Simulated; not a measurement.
# Ni2Se2, PBE: a self-consistent calculation at fixed positions

Program: an electronic-structure code (development build), plane waves with its own PAW datasets. The cell is a known structure type with other elements put in, at an estimated volume. It was generated, and needn't be a real material.

## Input

Lengths are in Å, energies in eV and positions fractional. Keys for the starting density, mixing and convergence are left out.

```yaml
crystal:
  lattice:
    - [0.0, 2.561334, 2.561334]
    - [5.122668, 0.0, 5.122668]
    - [2.561334, 2.561334, 0.0]
  atoms:
    - { symbol: Ni, position: [0.0, 0.0, 0.0], spin: 1.3, spin_axis: [0.113, -0.76203, -0.63761] }
    - { symbol: Se, position: [0.5, 0.25, 0.5] }
    - { symbol: Ni, position: [0.0, 0.5, 0.0], spin: 1.3, spin_axis: [0.03526, -0.16356, 0.9859] }
    - { symbol: Se, position: [0.5, 0.75, 0.5] }
kpoints:
  mp_grid: { grid: [6, 3, 6], shift: [0.0, 0.5, 0.0] }
magnetization:
  noncollinear: true
  spin_orbit: false
scf:
  occupations: { method: fermi_dirac }
hamiltonian:
  pseudopotentials: { kind: paw }
  xc: pbe
basis:
  ecutwfc: 420
```

## Result

The moments were held by a constraint that the input above leaves out: spin_locking {"lock_directions": true}.

- Free energy: -22618.0256 eV per cell, -5654.5064 eV per atom (its zero depends on the PAW datasets)
- Energy extrapolated to zero smearing: -22617.9722 eV per cell
- Valence electrons: 68
- k-points at the start of the run: 108 (the crystal's symmetry wasn't imposed)
- Spin: spinor wavefunctions
- Total spin moment of the cell: about (0.1, -0.3, 0.1) μB

Electrons near each atom are the smooth valence density's integral over a sphere (radii in Å: Ni 1.38, Se 1.40). The spheres may overlap, only waves up to 11 Å⁻¹ are summed, and the values aren't ionic charges. The spin moments are the program's own, under a smooth weight round each atom that overlaps its neighbours', so an atom can show some of a neighbour's spin and they needn't add up to the total.

| Atom | Electrons | Spin moment (x, y, z), μB |
|---|---|---|
| Ni 1 | 17.48 | 0.04, -0.25, -0.21 |
| Se 2 | 15.08 | 0.00, -0.01, 0.00 |
| Ni 3 | 17.48 | 0.01, -0.06, 0.32 |
| Se 4 | 15.08 | 0.00, -0.01, 0.00 |

Long-wave Fourier components of the smooth valence density, as the integral over the cell of the density times exp(-iG·r), in electrons:

| h k l | d, Å | Re | Im |
|---|---|---|---|
| 0 2 0 | 2.958 | 5.50 | 0.00 |
| 1 0 0 | 2.958 | 5.49 | 0.00 |
| 1 2 1 | 2.958 | 5.49 | 0.00 |
| 0 0 1 | 2.958 | 5.49 | 0.00 |
| 0 2 1 | 2.561 | 44.3 | 0.00 |
| 1 0 1 | 2.561 | 44.3 | 0.00 |
| 1 2 0 | 2.561 | 44.3 | 0.00 |
| 1 2 2 | 1.811 | 33.3 | 0.00 |
| 1 4 1 | 1.811 | 33.3 | 0.00 |
| 1 -2 0 | 1.811 | 33.3 | 0.00 |
| 2 2 1 | 1.811 | 33.3 | 0.00 |
| 0 2 -1 | 1.811 | 33.3 | 0.00 |
| 1 0 -1 | 1.811 | 33.3 | 0.00 |
| 0 2 2 | 1.544 | 4.64 | 0.00 |
